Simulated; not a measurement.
# KZn4As3, a composed functional: a self-consistent calculation at fixed positions

Program: an electronic-structure code (development build), plane waves with its own PAW datasets. The cell is a known structure type with other elements put in, then strained and with its atoms displaced. It was generated, and needn't be a real material.

## Input

Lengths are in Å, energies in eV and positions fractional. Keys for the starting density, mixing and convergence are left out.

```yaml
crystal:
  lattice:
    - [3.95949, 0.034215, 0.014123]
    - [0.034215, 3.947025, -0.031349]
    - [0.035726, -0.079302, 10.438986]
  atoms:
    - { symbol: K, position: [0.996347, 0.015236, 0.483475] }
    - { symbol: Zn, position: [0.030792, 0.503401, 0.160887] }
    - { symbol: Zn, position: [0.510392, 0.024409, 0.163775] }
    - { symbol: Zn, position: [0.010629, 0.435688, 0.829718] }
    - { symbol: Zn, position: [0.455355, 0.990795, 0.830136] }
    - { symbol: As, position: [0.497286, 0.476632, 0.291344] }
    - { symbol: As, position: [0.505305, 0.485851, 0.721913] }
    - { symbol: As, position: [0.032505, 0.018584, 0.997996] }
kpoints:
  mp_grid: { grid: [5, 5, 2], shift: [0.5, 0.5, 0.5] }
magnetization:
  spin_polarized: false
scf:
  occupations: { method: fermi_dirac }
  lower_state_search: "off"
hamiltonian:
  pseudopotentials: { kind: paw }
  xc:
    exchange: { pbe: { weight: 1.0, kappa: 0.885, mu: 0.1902 } }
    correlation: lda
basis:
  ecutwfc: 420
```

## Result

- Free energy: -29550.0024 eV per cell, -3693.7503 eV per atom (its zero depends on the PAW datasets)
- Energy extrapolated to zero smearing: -29549.9977 eV per cell
- Valence electrons: 102
- k-points at the start of the run: 25
- Spin: not polarised

Electrons near each atom are the smooth valence density's integral over a sphere (radii in Å: K 1.40, Zn 1.40, As 1.40). The spheres may overlap, only waves up to 11 Å⁻¹ are summed, and the values aren't ionic charges.

| Atom | Electrons |
|---|---|
| K 1 | 7.84 |
| Zn 2 | 11.48 |
| Zn 3 | 11.54 |
| Zn 4 | 11.66 |
| Zn 5 | 11.69 |
| As 6 | 14.44 |
| As 7 | 14.56 |
| As 8 | 14.38 |

Long-wave Fourier components of the smooth valence density, as its integral over the cell times exp(-iG·r), in electrons:

| h k l | d, Å | Re | Im |
|---|---|---|---|
| 0 0 1 | 10.438 | 23.1 | 0.11 |
| 0 0 2 | 5.219 | -24.2 | 2.76 |
| 1 0 0 | 3.959 | -5.85 | -6.58 |
| 0 1 0 | 3.946 | -5.09 | -9.24 |
| 1 0 1 | 3.711 | 11.8 | -4.83 |
| 0 1 -1 | 3.711 | 9.62 | -2.17 |
| 1 0 -1 | 3.693 | 9.24 | -4.51 |
| 0 1 1 | 3.672 | 11.7 | -2.40 |
| 0 0 3 | 3.479 | -17.0 | -5.63 |
| 0 1 -2 | 3.172 | 31.9 | 1.96 |
| 1 0 2 | 3.165 | 36.3 | -0.10 |
| 1 0 -2 | 3.143 | 32.6 | -0.12 |
| 0 1 2 | 3.124 | 35.5 | 3.25 |
| 1 1 0 | 2.820 | 1.98 | -3.20 |

This state isn't known to be the ground state.
